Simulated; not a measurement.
# O4Al2K2, PBE: a self-consistent calculation at fixed positions

Program: an electronic-structure code (development build), plane waves with its own PAW datasets. The cell is a known structure type with other elements put in, at an estimated volume. It was generated, and needn't be a real material.

## Input

Lengths are in Å, energies in eV and positions fractional. Keys for the starting density, mixing and convergence are left out.

```yaml
crystal:
  lattice:
    - [0.0, 3.913079, 3.913079]
    - [3.913079, 0.0, 3.913079]
    - [3.913079, 3.913079, 0.0]
  atoms:
    - { symbol: O, position: [0.125, 0.125, 0.125] }
    - { symbol: O, position: [0.625, 0.125, 0.125] }
    - { symbol: O, position: [0.125, 0.125, 0.625] }
    - { symbol: O, position: [0.125, 0.625, 0.125] }
    - { symbol: Al, position: [0.0, 0.0, 0.0] }
    - { symbol: Al, position: [0.25, 0.25, 0.25] }
    - { symbol: K, position: [0.5, 0.5, 0.5] }
    - { symbol: K, position: [0.75, 0.75, 0.75] }
kpoints:
  mp_grid: { grid: [4, 4, 4], shift: [0.0, 0.0, 0.0] }
magnetization:
  spin_polarized: false
scf:
  occupations: { method: methfessel_paxton, width: 0.0254 }
  lower_state_search: "off"
hamiltonian:
  pseudopotentials: { kind: paw }
  xc: pbe
basis:
  ecutwfc: 420
```

## Result

- Free energy: -6429.9461 eV per cell, -803.7433 eV per atom (its zero depends on the PAW datasets)
- Energy extrapolated to zero smearing: -6429.9461 eV per cell
- Valence electrons: 48
- k-points at the start of the run: 8
- Spin: not polarised

Electrons near each atom are the smooth valence density's integral over a sphere (radii in Å: O 0.95, Al 1.40, K 1.40). The spheres may overlap, only waves up to 11 Å⁻¹ are summed, and the values aren't ionic charges.

| Atom | Electrons |
|---|---|
| O 1 | 5.87 |
| O 2 | 5.87 |
| O 3 | 5.87 |
| O 4 | 5.87 |
| Al 5 | 5.40 |
| Al 6 | 5.40 |
| K 7 | 7.81 |
| K 8 | 7.81 |

Long-wave Fourier components of the smooth valence density, as its integral over the cell times exp(-iG·r), in electrons:

| h k l | d, Å | Re | Im |
|---|---|---|---|
| 0 1 0 | 4.518 | 2.52 | -2.52 |
| 1 0 0 | 4.518 | 2.52 | -2.52 |
| 1 1 1 | 4.518 | 2.52 | 2.52 |
| 0 0 1 | 4.518 | 2.52 | -2.52 |
| 1 1 2 | 2.767 | 9.88 | 0.00 |
| 1 2 1 | 2.767 | 9.88 | 0.00 |
| 1 -1 0 | 2.767 | 9.88 | 0.00 |
| 2 1 1 | 2.767 | 9.88 | 0.00 |
| 0 1 -1 | 2.767 | 9.88 | 0.00 |
| 1 0 -1 | 2.767 | 9.88 | 0.00 |
| 0 1 2 | 2.360 | -9.13 | -9.13 |
| 0 2 1 | 2.360 | -9.13 | -9.13 |
| 1 0 2 | 2.360 | -9.13 | -9.13 |
| 1 1 -1 | 2.360 | -9.13 | 9.13 |

This state isn't known to be the ground state.
